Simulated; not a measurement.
# Cd8Ti4, a composed functional: a self-consistent calculation at fixed positions

Program: an electronic-structure code (development build), plane waves with its own PAW datasets. The cell is a known structure type with other elements put in, at an estimated volume. It was generated, and needn't be a real material.

## Input

Lengths are in Å, energies in eV and positions fractional. Keys for the starting density, mixing and convergence are left out.

```yaml
crystal:
  lattice:
    - [2.899722, 5.022462, 0.0]
    - [-2.899722, 5.022462, 0.0]
    - [0.0, 0.0, 9.402336]
  atoms:
    - { symbol: Cd, position: [0.0, 0.0, 0.0] }
    - { symbol: Cd, position: [0.0, 0.0, 0.5] }
    - { symbol: Cd, position: [0.833, 0.833, 0.25] }
    - { symbol: Cd, position: [0.167, 0.666, 0.75] }
    - { symbol: Cd, position: [0.334, 0.833, 0.25] }
    - { symbol: Cd, position: [0.167, 0.167, 0.75] }
    - { symbol: Cd, position: [0.833, 0.334, 0.25] }
    - { symbol: Cd, position: [0.666, 0.167, 0.75] }
    - { symbol: Ti, position: [0.3333, 0.3334, 0.063] }
    - { symbol: Ti, position: [0.6666, 0.6667, 0.563] }
    - { symbol: Ti, position: [0.3333, 0.3334, 0.437] }
    - { symbol: Ti, position: [0.6667, 0.6667, 0.937] }
kpoints:
  mp_grid: { grid: [4, 4, 2], shift: [0.0, 0.0, 0.5] }
magnetization:
  spin_polarized: false
scf:
  occupations: { method: fermi_dirac, width: 0.0323 }
  lower_state_search: "off"
hamiltonian:
  pseudopotentials: { kind: paw }
  xc: { exchange: r2scan, correlation: pbe }
basis:
  ecutwfc: 500
```

## Result

- Free energy: -76155.2322 eV per cell, -6346.2694 eV per atom (its zero depends on the PAW datasets)
- Energy extrapolated to zero smearing: -76155.1901 eV per cell
- Valence electrons: 208
- k-points at the start of the run: 10
- Spin: not polarised

Electrons near each atom are the smooth valence density's integral over a sphere (radii in Å: Cd 1.40, Ti 1.40). The spheres may overlap, only waves up to 11 Å⁻¹ are summed, and the values aren't ionic charges.

| Atom | Electrons |
|---|---|
| Cd 1 | 18.80 |
| Cd 2 | 18.80 |
| Cd 3 | 18.79 |
| Cd 4 | 18.79 |
| Cd 5 | 18.79 |
| Cd 6 | 18.79 |
| Cd 7 | 18.79 |
| Cd 8 | 18.79 |
| Ti 9 | 10.31 |
| Ti 10 | 10.31 |
| Ti 11 | 10.31 |
| Ti 12 | 10.31 |

Long-wave Fourier components of the smooth valence density, as its integral over the cell times exp(-iG·r), in electrons:

| h k l | d, Å | Re | Im |
|---|---|---|---|
| 0 1 0 | 5.022 | 31.6 | 0.01 |
| 1 1 0 | 5.022 | 31.6 | 0.00 |
| 1 0 0 | 5.022 | 31.6 | 0.00 |
| 0 0 2 | 4.701 | -40.4 | 0.00 |
| 0 1 1 | 4.430 | 16.3 | 0.00 |
| 0 1 -1 | 4.430 | -16.3 | 0.00 |
| 1 1 1 | 4.430 | -16.3 | 0.00 |
| 1 1 -1 | 4.430 | 16.3 | 0.00 |
| 1 0 1 | 4.430 | 16.3 | 0.00 |
| 1 0 -1 | 4.430 | -16.3 | 0.00 |
| 0 1 2 | 3.432 | 3.77 | 0.00 |
| 0 1 -2 | 3.432 | 3.77 | 0.00 |
| 1 1 2 | 3.432 | 3.77 | 0.00 |
| 1 1 -2 | 3.432 | 3.78 | 0.01 |

This state isn't known to be the ground state.
